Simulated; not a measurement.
# Sr2Zn4, r2SCAN: a self-consistent calculation at fixed positions

Program: an electronic-structure code (development build), plane waves with its own PAW datasets. The cell is a slab in vacuum. It was generated, and needn't be a real material.

## Input

Lengths are in Å, energies in eV and positions fractional. Keys for the starting density, mixing and convergence are left out.

```yaml
crystal:
  lattice:
    - [4.869873, 0.0, 0.0]
    - [-2.318109, -5.502841, 0.0]
    - [0.0, 0.0, 18.028729]
  atoms:
    - { symbol: Sr, position: [0.484641, 0.265009, 0.273024] }
    - { symbol: Sr, position: [0.238564, 0.66002, 0.141203] }
    - { symbol: Zn, position: [0.452701, 0.262632, 0.086089] }
    - { symbol: Zn, position: [0.82661, 0.882048, 0.280371] }
    - { symbol: Zn, position: [0.709138, 0.718085, 0.024194] }
    - { symbol: Zn, position: [0.902092, 0.077534, 0.1388] }
kpoints:
  mp_grid: { grid: [4, 3, 1], shift: [0.0, 0.0, 0.0] }
magnetization:
  spin_polarized: false
scf:
  occupations: { method: fermi_dirac }
  lower_state_search: "off"
hamiltonian:
  pseudopotentials: { kind: paw }
  xc: r2scan
basis:
  ecutwfc: 500
```

## Result

- Free energy: -20410.9013 eV per cell, -3401.8169 eV per atom (its zero depends on the PAW datasets)
- Energy extrapolated to zero smearing: -20410.8288 eV per cell
- Valence electrons: 68
- k-points at the start of the run: 7
- Spin: not polarised

Electrons near each atom are the smooth valence density's integral over a sphere (radii in Å: Sr 1.40, Zn 1.40). The spheres may overlap, only waves up to 11 Å⁻¹ are summed, and the values aren't ionic charges.

| Atom | Electrons |
|---|---|
| Sr 1 | 7.96 |
| Sr 2 | 8.02 |
| Zn 3 | 11.04 |
| Zn 4 | 11.02 |
| Zn 5 | 10.94 |
| Zn 6 | 11.12 |

Long-wave Fourier components of the smooth valence density, as its integral over the cell times exp(-iG·r), in electrons:

| h k l | d, Å | Re | Im |
|---|---|---|---|
| 0 0 1 | 18.029 | 32.0 | -45.7 |
| 0 0 2 | 9.014 | -6.67 | -26.8 |
| 0 0 3 | 6.010 | 1.86 | -8.38 |
| 0 1 0 | 5.503 | 9.69 | 0.96 |
| 0 1 1 | 5.263 | -3.57 | -8.95 |
| 0 1 -1 | 5.263 | 2.26 | 11.8 |
| 0 1 2 | 4.697 | -15.3 | 3.11 |
| 0 1 -2 | 4.697 | -3.69 | 5.75 |
| 0 0 4 | 4.507 | -0.16 | -18.6 |
| 1 0 0 | 4.488 | -5.23 | 14.3 |
| 1 -1 0 | 4.418 | 23.1 | 0.50 |
| 1 0 1 | 4.355 | 2.33 | 5.48 |
| 1 0 -1 | 4.355 | -12.7 | 4.65 |
| 1 -1 1 | 4.291 | 12.0 | -12.3 |

This state isn't known to be the ground state.
